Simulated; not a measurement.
# Pd2Ga2Sc, PBE: a self-consistent calculation at fixed positions

Program: an electronic-structure code (development build), plane waves with its own PAW datasets. The cell is a known structure type with other elements put in, then strained and with its atoms displaced. It was generated, and needn't be a real material.

## Input

Lengths are in Å, energies in eV and positions fractional. Keys for the starting density, mixing and convergence are left out.

```yaml
crystal:
  lattice:
    - [0.010172, 4.044356, 0.062636]
    - [4.015641, 0.010172, -0.020595]
    - [2.037712, 1.951822, -4.783965]
  atoms:
    - { symbol: Pd, position: [0.76731, 0.245283, 0.475813] }
    - { symbol: Pd, position: [0.235524, 0.73548, 0.507488] }
    - { symbol: Ga, position: [0.383964, 0.363537, 0.24003] }
    - { symbol: Ga, position: [0.61848, 0.625773, 0.750157] }
    - { symbol: Sc, position: [0.024637, 0.008256, 0.991424] }
kpoints:
  mp_grid: { grid: [5, 5, 4], shift: [0.0, 0.0, 0.5] }
magnetization:
  spin_polarized: false
scf:
  occupations: { method: fermi_dirac }
  lower_state_search: "off"
hamiltonian:
  pseudopotentials: { kind: paw }
  xc: pbe
basis:
  ecutwfc: 420
```

## Result

- Free energy: -23649.9080 eV per cell, -4729.9816 eV per atom (its zero depends on the PAW datasets)
- Energy extrapolated to zero smearing: -23649.8622 eV per cell
- Valence electrons: 73
- k-points at the start of the run: 50
- Spin: not polarised

Electrons near each atom are the smooth valence density's integral over a sphere (radii in Å: Pd 1.40, Ga 1.40, Sc 1.40). The spheres may overlap, only waves up to 11 Å⁻¹ are summed, and the values aren't ionic charges.

| Atom | Electrons |
|---|---|
| Pd 1 | 17.71 |
| Pd 2 | 17.69 |
| Ga 3 | 12.82 |
| Ga 4 | 12.78 |
| Sc 5 | 9.44 |

Long-wave Fourier components of the smooth valence density, as its integral over the cell times exp(-iG·r), in electrons:

| h k l | d, Å | Re | Im |
|---|---|---|---|
| 0 0 1 | 4.803 | -20.7 | -1.09 |
| 1 0 0 | 3.769 | -4.99 | -1.07 |
| 0 1 1 | 3.719 | -9.72 | -1.19 |
| 0 1 0 | 3.691 | -7.19 | -0.90 |
| 1 0 1 | 3.685 | -6.70 | -1.08 |
| 1 1 1 | 2.857 | 1.31 | -2.25 |
| 1 -1 0 | 2.841 | 1.30 | 0.21 |
| 1 0 -1 | 2.549 | 12.0 | -1.29 |
| 0 1 2 | 2.516 | 18.8 | 1.82 |
| 0 1 -1 | 2.491 | 19.3 | -0.51 |
| 1 -1 -1 | 2.478 | 26.1 | -3.29 |
| 1 0 2 | 2.473 | 14.5 | 0.17 |
| 1 1 0 | 2.471 | 24.5 | -0.07 |
| 1 1 2 | 2.439 | 24.8 | 2.55 |

This state isn't known to be the ground state.
